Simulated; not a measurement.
# TbS2Rb, a composed functional: a self-consistent calculation at fixed positions

Program: an electronic-structure code (development build), plane waves with its own PAW datasets. The cell matches entry 4030797 of the Crystallography Open Database, at 0.976 times its volume per atom.

## Input

Lengths are in Å, energies in eV and positions fractional. Keys for the starting density, mixing and convergence are left out.

```yaml
crystal:
  lattice:
    - [2.023651, 3.505063, 0.0]
    - [-2.023651, 3.505063, 0.0]
    - [-2.023651, 1.168351, 7.563564]
  atoms:
    - { symbol: Tb, position: [0.5, 0.0, 0.5] }
    - { symbol: S, position: [0.2315, 0.537, 0.6945] }
    - { symbol: S, position: [0.7685, 0.463, 0.3055] }
    - { symbol: Rb, position: [0.0, 0.0, 0.0] }
kpoints:
  mp_grid: { grid: [5, 5, 3], shift: [0.0, 0.5, 0.0] }
magnetization:
  spin_polarized: false
scf:
  occupations: { method: fermi_dirac }
  lower_state_search: "off"
hamiltonian:
  pseudopotentials: { kind: paw }
  xc:
    exchange: { pbe: { weight: 1.0, kappa: 0.764, mu: 0.1925 } }
    correlation: { pbe: { weight: 1.0, beta: 0.0339 } }
basis:
  ecutwfc: 420
```

## Result

- Free energy: -15000.2505 eV per cell, -3750.0626 eV per atom (its zero depends on the PAW datasets)
- Energy extrapolated to zero smearing: -14999.8500 eV per cell
- Valence electrons: 40
- k-points at the start of the run: 24
- Spin: not polarised

Electrons near each atom are the smooth valence density's integral over a sphere (radii in Å: Tb 1.40, S 1.32, Rb 1.40). The spheres may overlap, only waves up to 11 Å⁻¹ are summed, and the values aren't ionic charges.

| Atom | Electrons |
|---|---|
| Tb 1 | 16.84 |
| S 2 | 5.36 |
| S 3 | 5.36 |
| Rb 4 | 7.49 |

Long-wave Fourier components of the smooth valence density, as its integral over the cell times exp(-iG·r), in electrons:

| h k l | d, Å | Re | Im |
|---|---|---|---|
| 0 0 1 | 7.564 | -13.2 | 0.00 |
| 0 0 2 | 3.782 | 13.1 | 0.00 |
| 0 1 1 | 3.464 | -7.07 | 0.00 |
| 1 0 0 | 3.464 | -7.07 | 0.00 |
| 1 1 0 | 3.464 | -7.07 | 0.00 |
| 0 1 0 | 3.349 | 11.1 | 0.00 |
| 1 0 -1 | 3.349 | 11.1 | 0.00 |
| 1 1 1 | 3.349 | 11.1 | 0.00 |
| 0 1 2 | 2.982 | 20.5 | 0.00 |
| 1 0 1 | 2.982 | 20.5 | 0.00 |
| 1 1 -1 | 2.982 | 20.5 | 0.00 |
| 0 1 -1 | 2.774 | -4.64 | 0.00 |
| 1 0 -2 | 2.774 | -4.64 | 0.00 |
| 1 1 2 | 2.774 | -4.64 | 0.00 |

This state isn't known to be the ground state.
